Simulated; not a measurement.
# N2Au2O2C2, HSE06: a self-consistent calculation at fixed positions

Program: an electronic-structure code (development build), plane waves with its own PAW datasets. The cell is a known structure type with other elements put in, at an estimated volume. It was generated, and needn't be a real material.

## Input

Lengths are in Å, energies in eV and positions fractional. Keys for the starting density, mixing and convergence are left out.

```yaml
crystal:
  lattice:
    - [5.439764, 0.0, 0.0]
    - [0.0, 6.333304, 0.0]
    - [0.0, 0.0, 3.395255]
  atoms:
    - { symbol: "N", position: [0.7865, 0.25, 0.2211] }
    - { symbol: "N", position: [0.2135, 0.75, 0.7789] }
    - { symbol: Au, position: [0.0, 0.0, 0.0] }
    - { symbol: Au, position: [0.0, 0.5, 0.0] }
    - { symbol: O, position: [0.3772, 0.25, 0.4415] }
    - { symbol: O, position: [0.6228, 0.75, 0.5585] }
    - { symbol: C, position: [0.5792, 0.25, 0.3259] }
    - { symbol: C, position: [0.4208, 0.75, 0.6741] }
kpoints:
  mp_grid: { grid: [2, 2, 3], shift: [0, 0, 0] }
magnetization:
  spin_polarized: false
scf:
  occupations: { method: fermi_dirac }
hamiltonian:
  pseudopotentials: { kind: paw }
  xc: hse06
basis:
  ecutwfc: 420
```

## Result

The hybrid ran on the mesh above. Its free energy and density were then corrected to a 4×3×5 mesh, by adding the change that a PBE run showed between the two meshes.

- Free energy: -28703.9849 eV per cell, -3587.9981 eV per atom (its zero depends on the PAW datasets)
- Valence electrons: 68
- k-points at the start of the run: 8
- Spin: not polarised

Electrons near each atom are the smooth valence density's integral over a sphere (radii in Å: N 1.02, Au 1.40, O 0.95, C 1.06). The spheres may overlap, only waves up to 11 Å⁻¹ are summed, and the values aren't ionic charges.

| Atom | Electrons |
|---|---|
| N 1 | 5.50 |
| N 2 | 5.50 |
| Au 3 | 17.83 |
| Au 4 | 17.83 |
| O 5 | 6.04 |
| O 6 | 6.04 |
| C 7 | 5.76 |
| C 8 | 5.76 |

Long-wave Fourier components of the smooth valence density, as its integral over the cell times exp(-iG·r), in electrons:

| h k l | d, Å | Re | Im |
|---|---|---|---|
| 1 0 0 | 5.440 | 21.1 | 0.00 |
| 1 1 0 | 4.127 | 3.37 | 0.00 |
| 1 -1 0 | 4.127 | -3.37 | 0.00 |
| 0 0 1 | 3.395 | 16.1 | 0.00 |
| 0 2 0 | 3.167 | 3.90 | 0.00 |
| 0 1 1 | 2.992 | -13.5 | 0.00 |
| 0 1 -1 | 2.992 | 13.5 | 0.00 |
| 1 0 1 | 2.880 | 36.0 | 0.00 |
| 1 0 -1 | 2.880 | 24.4 | 0.00 |
| 1 2 0 | 2.737 | 29.6 | 0.00 |
| 1 -2 0 | 2.737 | 29.6 | 0.00 |
| 2 0 0 | 2.720 | 17.8 | 0.00 |
| 1 1 1 | 2.622 | 9.00 | 0.00 |
| 1 1 -1 | 2.622 | 1.85 | 0.00 |

This state isn't known to be the ground state.
